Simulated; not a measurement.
# TiHf7O16, PBE: a self-consistent calculation at fixed positions

Program: an electronic-structure code (development build), plane waves with its own PAW datasets. The cell is a crystal's, with a point defect. It was generated, and needn't be a real material.

## Input

Lengths are in Å, energies in eV and positions fractional. Keys for the starting density, mixing and convergence are left out.

```yaml
crystal:
  lattice:
    - [0.0, 5.06008461, 5.06008461]
    - [5.06008461, 0.0, 5.06008461]
    - [5.06008461, 5.06008461, 0.0]
  atoms:
    - { symbol: Ti, position: [0.0, 0.0, 0.0], spin: 1.0 }
    - { symbol: Hf, position: [0.0, 0.0, 0.5] }
    - { symbol: Hf, position: [0.0, 0.5, 0.0] }
    - { symbol: Hf, position: [0.0, 0.5, 0.5] }
    - { symbol: Hf, position: [0.5, 0.0, 0.0] }
    - { symbol: Hf, position: [0.5, 0.0, 0.5] }
    - { symbol: Hf, position: [0.5, 0.5, 0.0] }
    - { symbol: Hf, position: [0.5, 0.5, 0.5] }
    - { symbol: O, position: [0.125, 0.125, 0.125] }
    - { symbol: O, position: [0.125, 0.125, 0.625] }
    - { symbol: O, position: [0.125, 0.625, 0.125] }
    - { symbol: O, position: [0.125, 0.625, 0.625] }
    - { symbol: O, position: [0.625, 0.125, 0.125] }
    - { symbol: O, position: [0.625, 0.125, 0.625] }
    - { symbol: O, position: [0.625, 0.625, 0.125] }
    - { symbol: O, position: [0.625, 0.625, 0.625] }
    - { symbol: O, position: [0.375, 0.375, 0.375] }
    - { symbol: O, position: [0.375, 0.375, 0.875] }
    - { symbol: O, position: [0.375, 0.875, 0.375] }
    - { symbol: O, position: [0.375, 0.875, 0.875] }
    - { symbol: O, position: [0.875, 0.375, 0.375] }
    - { symbol: O, position: [0.875, 0.375, 0.875] }
    - { symbol: O, position: [0.875, 0.875, 0.375] }
    - { symbol: O, position: [0.875, 0.875, 0.875] }
kpoints:
  mp_grid: { grid: [3, 3, 3], shift: [0.0, 0.0, 0.0] }
magnetization:
  spin_polarized: true
scf:
  occupations: { method: fermi_dirac, width: 0.0444 }
hamiltonian:
  pseudopotentials: { kind: paw }
  xc: pbe
basis:
  ecutwfc: 420
total_charge: -1
```

## Result

- Free energy: -121649.7691 eV per cell, -5068.7404 eV per atom (its zero depends on the PAW datasets)
- Energy extrapolated to zero smearing: -121649.7433 eV per cell
- Valence electrons: 291
- k-points at the start of the run: 4
- Spin: collinear

Electrons near each atom are the smooth valence density's integral over a sphere (radii in Å: Ti 1.40, Hf 1.40, O 0.95). The spheres may overlap, only waves up to 11 Å⁻¹ are summed, and the values aren't ionic charges. The spin moments are the program's own, from other spheres that don't overlap.

| Atom | Electrons | Spin moment, μB |
|---|---|---|
| Ti 1 | 11.05 | 0.75 |
| Hf 2 | 24.20 | 0.00 |
| Hf 3 | 24.20 | 0.00 |
| Hf 4 | 24.20 | 0.00 |
| Hf 5 | 24.20 | 0.00 |
| Hf 6 | 24.20 | 0.00 |
| Hf 7 | 24.20 | 0.00 |
| Hf 8 | 24.20 | 0.00 |
| O 9 | 5.81 | 0.00 |
| O 10 | 5.81 | 0.00 |
| O 11 | 5.81 | 0.00 |
| O 12 | 5.84 | 0.00 |
| O 13 | 5.81 | 0.00 |
| O 14 | 5.84 | 0.00 |
| O 15 | 5.84 | 0.00 |
| O 16 | 5.84 | 0.00 |
| O 17 | 5.84 | 0.00 |
| O 18 | 5.84 | 0.00 |
| O 19 | 5.84 | 0.00 |
| O 20 | 5.81 | 0.00 |
| O 21 | 5.84 | 0.00 |
| O 22 | 5.81 | 0.00 |
| O 23 | 5.81 | 0.00 |
| O 24 | 5.81 | 0.00 |

Long-wave Fourier components of the smooth valence density, as its integral over the cell times exp(-iG·r), in electrons:

| h k l | d, Å | Re | Im |
|---|---|---|---|
| 0 0 1 | 5.843 | -12.6 | 0.00 |
| 0 1 0 | 5.843 | -12.6 | 0.00 |
| 1 0 0 | 5.843 | -12.6 | 0.00 |
| 1 1 1 | 5.843 | -12.6 | 0.00 |
| 0 1 1 | 5.060 | -12.2 | 0.00 |
| 1 0 1 | 5.060 | -12.2 | 0.00 |
| 1 1 0 | 5.060 | -12.2 | 0.00 |
| 1 2 1 | 3.578 | -11.0 | 0.00 |
| 2 1 1 | 3.578 | -11.0 | 0.00 |
| 0 1 -1 | 3.578 | -11.0 | 0.00 |
| 1 0 -1 | 3.578 | -11.0 | 0.00 |
| 1 1 2 | 3.578 | -11.0 | 0.00 |
| 1 -1 0 | 3.578 | -11.0 | 0.00 |
| 0 1 2 | 3.051 | -10.2 | 0.00 |

This state isn't known to be the ground state.
